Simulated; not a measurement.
# Si8Th4Mn8, r2SCAN: a self-consistent calculation at fixed positions

Program: an electronic-structure code (development build), plane waves with its own PAW datasets. The cell is strained, with displaced atoms. It was generated, and needn't be a real material.

## Input

Lengths are in Å, energies in eV and positions fractional. Keys for the starting density, mixing and convergence are left out.

```yaml
crystal:
  lattice:
    - [-1.940425, 1.943302, 5.193643]
    - [7.967476, 0.002936, 0.077641]
    - [0.002936, 7.998843, -0.085242]
  atoms:
    - { symbol: Si, position: [0.713769, 0.185587, 0.356095] }
    - { symbol: Si, position: [0.741203, 0.684891, 0.287423] }
    - { symbol: Si, position: [0.745058, 0.178924, 0.822006] }
    - { symbol: Si, position: [0.757122, 0.722901, 0.825982] }
    - { symbol: Si, position: [0.206543, 0.323603, 0.204317] }
    - { symbol: Si, position: [0.24568, 0.820815, 0.130891] }
    - { symbol: Si, position: [0.225999, 0.317873, 0.698426] }
    - { symbol: Si, position: [0.275957, 0.790492, 0.702027] }
    - { symbol: Th, position: [0.045243, 0.998602, 0.989163] }
    - { symbol: Th, position: [0.983865, 0.506444, 0.031606] }
    - { symbol: Th, position: [0.007617, 0.000445, 0.484832] }
    - { symbol: Th, position: [0.994556, 0.497466, 0.485872] }
    - { symbol: Mn, position: [0.483123, 0.141737, 0.622373], spin: 4.5 }
    - { symbol: Mn, position: [0.468153, 0.613919, 0.632285], spin: -4.5 }
    - { symbol: Mn, position: [0.476752, 0.107324, 0.159609], spin: 4.5 }
    - { symbol: Mn, position: [0.532486, 0.651609, 0.113855], spin: -4.5 }
    - { symbol: Mn, position: [0.46345, 0.329011, 0.920518], spin: 4.5 }
    - { symbol: Mn, position: [0.488864, 0.890942, 0.887308], spin: -4.5 }
    - { symbol: Mn, position: [0.471769, 0.35631, 0.364018], spin: 4.5 }
    - { symbol: Mn, position: [0.49659, 0.887241, 0.365478], spin: -4.5 }
kpoints:
  mp_grid: { grid: [4, 3, 3], shift: [0.0, 0.0, 0.0] }
magnetization:
  spin_polarized: true
scf:
  occupations: { method: fermi_dirac, width: 0.0247 }
hamiltonian:
  pseudopotentials: { kind: paw }
  xc: r2scan
basis:
  ecutwfc: 500
```

## Result

- Free energy: -89327.3708 eV per cell, -4466.3685 eV per atom (its zero depends on the PAW datasets)
- Energy extrapolated to zero smearing: -89327.3626 eV per cell
- Valence electrons: 200
- k-points at the start of the run: 19
- Spin: collinear
- Total spin moment of the cell: about -0.5 μB

Electrons near each atom are the smooth valence density's integral over a sphere (radii in Å: Si 1.40, Th 1.40, Mn 1.40). The spheres may overlap, only waves up to 11 Å⁻¹ are summed, and the values aren't ionic charges. The spin moments are the program's own, from other spheres that don't overlap.

| Atom | Electrons | Spin moment, μB |
|---|---|---|
| Si 1 | 4.24 | 0.03 |
| Si 2 | 3.97 | 0.01 |
| Si 3 | 3.76 | -0.02 |
| Si 4 | 3.68 | -0.01 |
| Si 5 | 3.95 | 0.00 |
| Si 6 | 4.50 | -0.02 |
| Si 7 | 3.76 | 0.04 |
| Si 8 | 4.00 | 0.03 |
| Th 9 | 8.73 | -0.01 |
| Th 10 | 8.66 | -0.01 |
| Th 11 | 8.54 | 0.07 |
| Th 12 | 8.56 | 0.05 |
| Mn 13 | 14.91 | -2.40 |
| Mn 14 | 14.80 | -2.54 |
| Mn 15 | 14.85 | 2.76 |
| Mn 16 | 14.98 | 2.48 |
| Mn 17 | 14.67 | 3.02 |
| Mn 18 | 15.46 | 1.29 |
| Mn 19 | 14.87 | -2.54 |
| Mn 20 | 14.66 | -2.95 |

Long-wave Fourier components of the smooth valence density, as its integral over the cell times exp(-iG·r), in electrons:

| h k l | d, Å | Re | Im |
|---|---|---|---|
| 0 0 1 | 7.524 | 4.30 | -8.45 |
| 0 1 0 | 7.494 | 7.53 | -3.56 |
| 0 1 1 | 5.647 | 1.41 | 5.54 |
| 1 0 0 | 5.233 | -72.2 | -11.3 |
| 1 0 1 | 5.203 | 1.57 | 2.99 |
| 1 -1 0 | 5.199 | -1.91 | -5.97 |
| 0 1 -1 | 5.027 | 2.98 | 5.24 |
| 1 -1 1 | 4.907 | -2.22 | -2.85 |
| 1 -1 -1 | 3.841 | 5.49 | -3.19 |
| 1 1 1 | 3.836 | -6.89 | 0.98 |
| 0 0 2 | 3.762 | 14.2 | 0.28 |
| 0 2 0 | 3.747 | 4.77 | -0.97 |
| 1 0 -1 | 3.742 | -5.45 | -2.79 |
| 1 1 0 | 3.736 | -13.1 | 1.22 |

This state isn't known to be the ground state.
